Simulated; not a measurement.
# Th3N4, a composed functional: a self-consistent calculation at fixed positions

Program: an electronic-structure code (development build), plane waves with its own PAW datasets. The cell is strained, with displaced atoms. It was generated, and needn't be a real material.

## Input

Lengths are in Å, energies in eV and positions fractional. Keys for the starting density, mixing and convergence are left out.

```yaml
crystal:
  lattice:
    - [0.83716, -1.778936, -3.351536]
    - [0.032733, 2.023095, -3.386723]
    - [9.008945, 1.857074, 3.305571]
  atoms:
    - { symbol: Th, position: [0.23962, 0.201884, 0.667588] }
    - { symbol: Th, position: [0.782577, 0.806717, 0.333496] }
    - { symbol: "N", position: [0.127933, 0.159284, 0.412598] }
    - { symbol: "N", position: [0.86084, 0.866441, 0.589354] }
    - { symbol: Th, position: [0.008113, 0.982209, 0.997495] }
    - { symbol: "N", position: [0.389929, 0.393359, 0.171775] }
    - { symbol: "N", position: [0.601589, 0.63143, 0.827653] }
kpoints:
  mp_grid: { grid: [5, 5, 2], shift: [0.5, 0.0, 0.5] }
magnetization:
  spin_polarized: false
scf:
  occupations: { method: fermi_dirac, width: 0.0767 }
  lower_state_search: "off"
hamiltonian:
  pseudopotentials: { kind: paw }
  xc: { exchange: { rpbe: 0.35, pbe: 0.65 }, correlation: lda }
basis:
  ecutwfc: 420
```

## Result

- Free energy: -41612.7298 eV per cell, -5944.6757 eV per atom (its zero depends on the PAW datasets)
- Energy extrapolated to zero smearing: -41612.7034 eV per cell
- Valence electrons: 56
- k-points at the start of the run: 25
- Spin: not polarised

Electrons near each atom are the smooth valence density's integral over a sphere (radii in Å: Th 1.40, N 1.02). The spheres may overlap, only waves up to 11 Å⁻¹ are summed, and the values aren't ionic charges.

| Atom | Electrons |
|---|---|
| Th 1 | 8.71 |
| Th 2 | 8.69 |
| N 3 | 4.97 |
| N 4 | 4.98 |
| Th 5 | 8.45 |
| N 6 | 4.71 |
| N 7 | 4.73 |

Long-wave Fourier components of the smooth valence density, as its integral over the cell times exp(-iG·r), in electrons:

| h k l | d, Å | Re | Im |
|---|---|---|---|
| 0 0 1 | 9.555 | -3.81 | 0.26 |
| 0 0 2 | 4.778 | -1.14 | 0.21 |
| 0 1 0 | 3.378 | 7.00 | 0.51 |
| 1 1 -1 | 3.366 | 4.44 | 0.29 |
| 1 0 0 | 3.331 | 5.10 | -0.31 |
| 1 1 0 | 3.323 | -4.08 | 1.10 |
| 0 1 -1 | 3.302 | -3.46 | 0.56 |
| 1 0 -1 | 3.250 | -4.04 | 0.24 |
| 0 0 3 | 3.185 | 6.53 | 0.06 |
| 0 1 1 | 3.080 | -4.29 | 1.50 |
| 1 0 1 | 3.050 | -3.25 | -1.02 |
| 1 1 -2 | 3.045 | -2.88 | 0.10 |
| 1 1 1 | 2.952 | 14.1 | -0.55 |
| 0 1 -2 | 2.915 | 12.1 | -0.15 |

This state isn't known to be the ground state.
